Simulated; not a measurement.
# Mn2Ti2O6, PBE +U: a self-consistent calculation at fixed positions

Program: an electronic-structure code (development build), plane waves with its own PAW datasets. The cell matches entry 9007384 of the Crystallography Open Database, at 1.008 times its volume per atom.

## Input

Lengths are in Å, energies in eV and positions fractional. Keys for the starting density, mixing and convergence are left out.

```yaml
crystal:
  lattice:
    - [2.57582886, 1.48715945, 4.77400049]
    - [-2.57582886, 1.48715945, 4.77400049]
    - [0.0, -2.97430888, 4.77400049]
  atoms:
    - { symbol: Mn, position: [0.3602, 0.3602, 0.3602], spin: 4.5 }
    - { symbol: Mn, position: [0.6398, 0.6398, 0.6398], spin: -4.5 }
    - { symbol: Ti, position: [0.1478, 0.1478, 0.1478], spin: 1.0 }
    - { symbol: Ti, position: [0.8522, 0.8522, 0.8522], spin: -1.0 }
    - { symbol: O, position: [0.5626, 0.9518, 0.2134] }
    - { symbol: O, position: [0.2134, 0.5626, 0.9518] }
    - { symbol: O, position: [0.9518, 0.2134, 0.5626] }
    - { symbol: O, position: [0.4374, 0.0482, 0.7866] }
    - { symbol: O, position: [0.7866, 0.4374, 0.0482] }
    - { symbol: O, position: [0.0482, 0.7866, 0.4374] }
kpoints:
  mp_grid: { grid: [4, 4, 4], shift: [0.0, 0.0, 0.0] }
magnetization:
  spin_polarized: true
scf:
  occupations: { method: fermi_dirac }
hamiltonian:
  pseudopotentials: { kind: paw }
  xc: pbe
  hubbard:
    projectors: all-electron-ortho-atomic
    sites:
      - { species: Mn, l: d, u_eff: 4.24 }
      - { species: Ti, l: d, u_eff: 6.96 }
basis:
  ecutwfc: 420
```

## Result

- Free energy: -16197.6573 eV per cell, -1619.7657 eV per atom (its zero depends on the PAW datasets)
- Energy extrapolated to zero smearing: -16197.6573 eV per cell
- Valence electrons: 90
- k-points at the start of the run: 14
- Spin: collinear
- Total spin moment of the cell: about 0.0 μB

Electrons near each atom are the smooth valence density's integral over a sphere (radii in Å: Mn 1.40, Ti 1.40, O 0.95). The spheres may overlap, only waves up to 11 Å⁻¹ are summed, and the values aren't ionic charges. The spin moments are the program's own, from other spheres that don't overlap.

| Atom | Electrons | Spin moment, μB |
|---|---|---|
| Mn 1 | 14.13 | 4.16 |
| Mn 2 | 14.13 | -4.16 |
| Ti 3 | 11.91 | -0.01 |
| Ti 4 | 11.91 | 0.01 |
| O 5 | 5.79 | 0.00 |
| O 6 | 5.79 | 0.00 |
| O 7 | 5.79 | 0.00 |
| O 8 | 5.79 | 0.00 |
| O 9 | 5.79 | 0.00 |
| O 10 | 5.79 | 0.00 |

Long-wave Fourier components of the smooth valence density, as its integral over the cell times exp(-iG·r), in electrons:

| h k l | d, Å | Re | Im |
|---|---|---|---|
| 0 0 1 | 4.260 | -2.16 | 0.00 |
| 0 1 0 | 4.260 | -2.16 | 0.00 |
| 1 0 0 | 4.260 | -2.16 | 0.00 |
| 0 1 1 | 3.787 | -12.2 | 0.00 |
| 1 0 1 | 3.787 | -12.2 | 0.00 |
| 1 1 0 | 3.787 | -12.2 | 0.00 |
| 1 1 2 | 2.792 | -27.4 | 0.00 |
| 1 2 1 | 2.792 | -27.4 | 0.00 |
| 2 1 1 | 2.792 | -27.4 | 0.00 |
| 0 1 -1 | 2.576 | 19.6 | 0.00 |
| 1 0 -1 | 2.576 | 19.6 | 0.00 |
| 1 -1 0 | 2.576 | 19.6 | 0.00 |
| 1 2 2 | 2.410 | 3.52 | 0.00 |
| 2 1 2 | 2.410 | 3.52 | 0.00 |

This state isn't known to be the ground state.
